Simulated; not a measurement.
# SeLa, PBE: a self-consistent calculation at fixed positions

Program: an electronic-structure code (development build), plane waves with its own PAW datasets. The cell is a known structure type with other elements put in, at an estimated volume. It was generated, and needn't be a real material.

## Input

Lengths are in Å, energies in eV and positions fractional. Keys for the starting density, mixing and convergence are left out.

```yaml
crystal:
  lattice:
    - [0.0, 2.919723, 2.919723]
    - [2.919723, 0.0, 2.919723]
    - [2.919723, 2.919723, 0.0]
  atoms:
    - { symbol: Se, position: [0.0, 0.0, 0.0] }
    - { symbol: La, position: [0.5, 0.5, 0.5] }
kpoints:
  mp_grid: { grid: [5, 5, 5], shift: [0.0, 0.0, 0.0] }
magnetization:
  spin_polarized: false
scf:
  occupations: { method: fermi_dirac, width: 0.0436 }
  lower_state_search: "off"
hamiltonian:
  pseudopotentials: { kind: paw }
  xc: pbe
basis:
  ecutwfc: 420
```

## Result

- Free energy: -11722.9279 eV per cell, -5861.4639 eV per atom (its zero depends on the PAW datasets)
- Energy extrapolated to zero smearing: -11722.9216 eV per cell
- Valence electrons: 27
- k-points at the start of the run: 10
- Spin: not polarised

Electrons near each atom are the smooth valence density's integral over a sphere (radii in Å: Se 1.40, La 1.40). The spheres may overlap, only waves up to 11 Å⁻¹ are summed, and the values aren't ionic charges.

| Atom | Electrons |
|---|---|
| Se 1 | 15.32 |
| La 2 | 8.38 |

Long-wave Fourier components of the smooth valence density, as its integral over the cell times exp(-iG·r), in electrons:

| h k l | d, Å | Re | Im |
|---|---|---|---|
| 0 0 1 | 3.371 | 6.90 | 0.00 |
| 0 1 0 | 3.371 | 6.90 | 0.00 |
| 1 0 0 | 3.371 | 6.90 | 0.00 |
| 1 1 1 | 3.371 | 6.90 | 0.00 |
| 0 1 1 | 2.920 | 14.6 | 0.00 |
| 1 0 1 | 2.920 | 14.6 | 0.00 |
| 1 1 0 | 2.920 | 14.6 | 0.00 |
| 0 1 -1 | 2.065 | 9.62 | 0.00 |
| 1 0 -1 | 2.065 | 9.62 | 0.00 |
| 1 1 2 | 2.065 | 9.62 | 0.00 |
| 1 2 1 | 2.065 | 9.62 | 0.00 |
| 1 -1 0 | 2.065 | 9.62 | 0.00 |
| 2 1 1 | 2.065 | 9.62 | 0.00 |
| 0 1 2 | 1.761 | 5.98 | 0.00 |

This state isn't known to be the ground state.
